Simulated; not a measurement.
# Se8Al4Li4, r2SCAN: a self-consistent calculation at fixed positions

Program: an electronic-structure code (development build), plane waves with its own PAW datasets. The cell is strained, with displaced atoms. It was generated, and needn't be a real material.

## Input

Lengths are in Å, energies in eV and positions fractional. Keys for the starting density, mixing and convergence are left out.

```yaml
crystal:
  lattice:
    - [7.067943, -0.146448, 0.219525]
    - [-0.177421, 8.255504, 0.11234]
    - [0.209898, 0.088662, 6.68887]
  atoms:
    - { symbol: Se, position: [0.05393, 0.104137, 0.634648] }
    - { symbol: Se, position: [0.934765, 0.871198, 0.133156] }
    - { symbol: Se, position: [0.451813, 0.60605, 0.140915] }
    - { symbol: Se, position: [0.563232, 0.393817, 0.636494] }
    - { symbol: Se, position: [0.394153, 0.128507, 0.094574] }
    - { symbol: Se, position: [0.590329, 0.866644, 0.631447] }
    - { symbol: Se, position: [0.087245, 0.643974, 0.607197] }
    - { symbol: Se, position: [0.906491, 0.369288, 0.11657] }
    - { symbol: Al, position: [0.087469, 0.118936, 0.99988] }
    - { symbol: Al, position: [0.926067, 0.875158, 0.48678] }
    - { symbol: Al, position: [0.424885, 0.626311, 0.480018] }
    - { symbol: Al, position: [0.571611, 0.384899, 0.004627] }
    - { symbol: Li, position: [0.074265, 0.619515, 0.008962] }
    - { symbol: Li, position: [0.916742, 0.363379, 0.504013] }
    - { symbol: Li, position: [0.41658, 0.118806, 0.49497] }
    - { symbol: Li, position: [0.594112, 0.883215, 0.00921] }
kpoints:
  mp_grid: { grid: [3, 3, 3], shift: [0.0, 0.0, 0.0] }
magnetization:
  spin_polarized: false
scf:
  occupations: { method: cold, width: 0.1945 }
  lower_state_search: "off"
hamiltonian:
  pseudopotentials: { kind: paw }
  xc: r2scan
basis:
  ecutwfc: 500
```

## Result

- Free energy: -46826.3769 eV per cell, -2926.6486 eV per atom (its zero depends on the PAW datasets)
- Energy extrapolated to zero smearing: -46826.3769 eV per cell
- Valence electrons: 152
- k-points at the start of the run: 14
- Spin: not polarised

Electrons near each atom are the smooth valence density's integral over a sphere (radii in Å: Se 1.40, Al 1.40, Li 1.40). The spheres may overlap, only waves up to 11 Å⁻¹ are summed, and the values aren't ionic charges.

| Atom | Electrons |
|---|---|
| Se 1 | 15.22 |
| Se 2 | 15.24 |
| Se 3 | 15.32 |
| Se 4 | 15.16 |
| Se 5 | 15.22 |
| Se 6 | 15.11 |
| Se 7 | 15.14 |
| Se 8 | 15.11 |
| Al 9 | 2.13 |
| Al 10 | 2.21 |
| Al 11 | 2.16 |
| Al 12 | 2.19 |
| Li 13 | 2.72 |
| Li 14 | 2.66 |
| Li 15 | 2.57 |
| Li 16 | 2.72 |

Long-wave Fourier components of the smooth valence density, as the integral over the cell of the density times exp(-iG·r), in electrons:

| h k l | d, Å | Re | Im |
|---|---|---|---|
| 0 1 0 | 8.248 | -0.20 | 2.83 |
| 1 0 0 | 7.053 | 0.71 | 1.72 |
| 0 0 1 | 6.677 | 1.34 | 1.08 |
| 1 -1 0 | 5.479 | 9.10 | -3.62 |
| 0 1 1 | 5.264 | 0.93 | -2.09 |
| 1 1 0 | 5.249 | 5.82 | -1.53 |
| 0 1 -1 | 5.118 | 0.01 | -9.51 |
| 1 0 1 | 5.010 | -2.25 | -1.76 |
| 1 0 -1 | 4.702 | -1.46 | 1.70 |
| 1 -1 1 | 4.299 | -0.47 | -4.88 |
| 1 1 1 | 4.264 | -6.96 | -3.21 |
| 1 -1 -1 | 4.175 | 2.67 | -3.54 |
| 0 2 0 | 4.124 | 3.37 | 0.69 |
| 1 1 -1 | 4.001 | -3.32 | -4.05 |

This state isn't known to be the ground state.
